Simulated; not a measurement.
# Ge6Yb3Rh6, a composed functional: a self-consistent calculation at fixed positions

Program: an electronic-structure code (development build), plane waves with its own PAW datasets. The cell is a slab in vacuum. It was generated, and needn't be a real material.

## Input

Lengths are in Å, energies in eV and positions fractional. Keys for the starting density, mixing and convergence are left out.

```yaml
crystal:
  lattice:
    - [4.025993, 0.0, 0.0]
    - [0.00393, -4.162422, 0.0]
    - [0.0, 0.0, 31.53218503]
  atoms:
    - { symbol: Ge, position: [0.321589, 0.741162, 0.34579484] }
    - { symbol: Ge, position: [0.876947, 0.207539, 0.51556154] }
    - { symbol: Ge, position: [0.399161, 0.771966, 0.6820124] }
    - { symbol: Ge, position: [0.33865, 0.737914, 0.26956584] }
    - { symbol: Ge, position: [0.851686, 0.197149, 0.43461339] }
    - { symbol: Ge, position: [0.408741, 0.735505, 0.59766881] }
    - { symbol: Yb, position: [0.85296, 0.21269, 0.31575282] }
    - { symbol: Yb, position: [0.401646, 0.757059, 0.47424595] }
    - { symbol: Yb, position: [0.920118, 0.260614, 0.64288754] }
    - { symbol: Rh, position: [0.869717, 0.74063, 0.38907088] }
    - { symbol: Rh, position: [0.351358, 0.228923, 0.55102127] }
    - { symbol: Rh, position: [0.954323, 0.761948, 0.71976409] }
    - { symbol: Rh, position: [0.366536, 0.161171, 0.39758267] }
    - { symbol: Rh, position: [0.932421, 0.689596, 0.5501558] }
    - { symbol: Rh, position: [0.450835, 0.28437, 0.73043416] }
kpoints:
  mp_grid: { grid: [5, 4, 1], shift: [0.0, 0.0, 0.0] }
magnetization:
  spin_polarized: false
scf:
  occupations: { method: fermi_dirac, width: 0.0627 }
  lower_state_search: "off"
hamiltonian:
  pseudopotentials: { kind: paw }
  xc: { exchange: { pbe: 0.73, b88: 0.27 }, correlation: pbe }
efield:
  axis: 3
  dipole_correction: true
basis:
  ecutwfc: 420
```

## Result

- Free energy: -105648.6078 eV per cell, -7043.2405 eV per atom (its zero depends on the PAW datasets)
- Energy extrapolated to zero smearing: -105648.5221 eV per cell
- Valence electrons: 258
- k-points at the start of the run: 11
- Spin: not polarised

Electrons near each atom are the smooth valence density's integral over a sphere (radii in Å: Ge 1.40, Yb 1.40, Rh 1.40). The spheres may overlap, only waves up to 11 Å⁻¹ are summed, and the values aren't ionic charges.

| Atom | Electrons |
|---|---|
| Ge 1 | 13.46 |
| Ge 2 | 13.77 |
| Ge 3 | 13.47 |
| Ge 4 | 12.73 |
| Ge 5 | 13.54 |
| Ge 6 | 13.15 |
| Yb 7 | 22.03 |
| Yb 8 | 22.07 |
| Yb 9 | 22.02 |
| Rh 10 | 16.54 |
| Rh 11 | 16.61 |
| Rh 12 | 16.34 |
| Rh 13 | 16.56 |
| Rh 14 | 16.58 |
| Rh 15 | 16.00 |

Long-wave Fourier components of the smooth valence density, as its integral over the cell times exp(-iG·r), in electrons:

| h k l | d, Å | Re | Im |
|---|---|---|---|
| 0 0 1 | 31.532 | -165 | 7.11 |
| 0 0 2 | 15.766 | 4.08 | 4.50 |
| 0 0 3 | 10.511 | 48.9 | -15.3 |
| 0 0 4 | 7.883 | 3.48 | 0.86 |
| 0 0 5 | 6.306 | -32.6 | 22.6 |
| 0 0 6 | 5.255 | -1.30 | -23.4 |
| 0 0 7 | 4.505 | 25.1 | 6.78 |
| 0 1 0 | 4.162 | 11.0 | 6.19 |
| 0 1 1 | 4.127 | -5.79 | -12.5 |
| 0 1 -1 | 4.127 | -13.0 | 8.97 |
| 1 0 0 | 4.026 | 2.60 | -7.78 |
| 0 1 2 | 4.024 | 3.52 | 11.5 |
| 0 1 -2 | 4.024 | 5.00 | -16.3 |
| 1 0 1 | 3.994 | -1.70 | 3.02 |

This state isn't known to be the ground state.
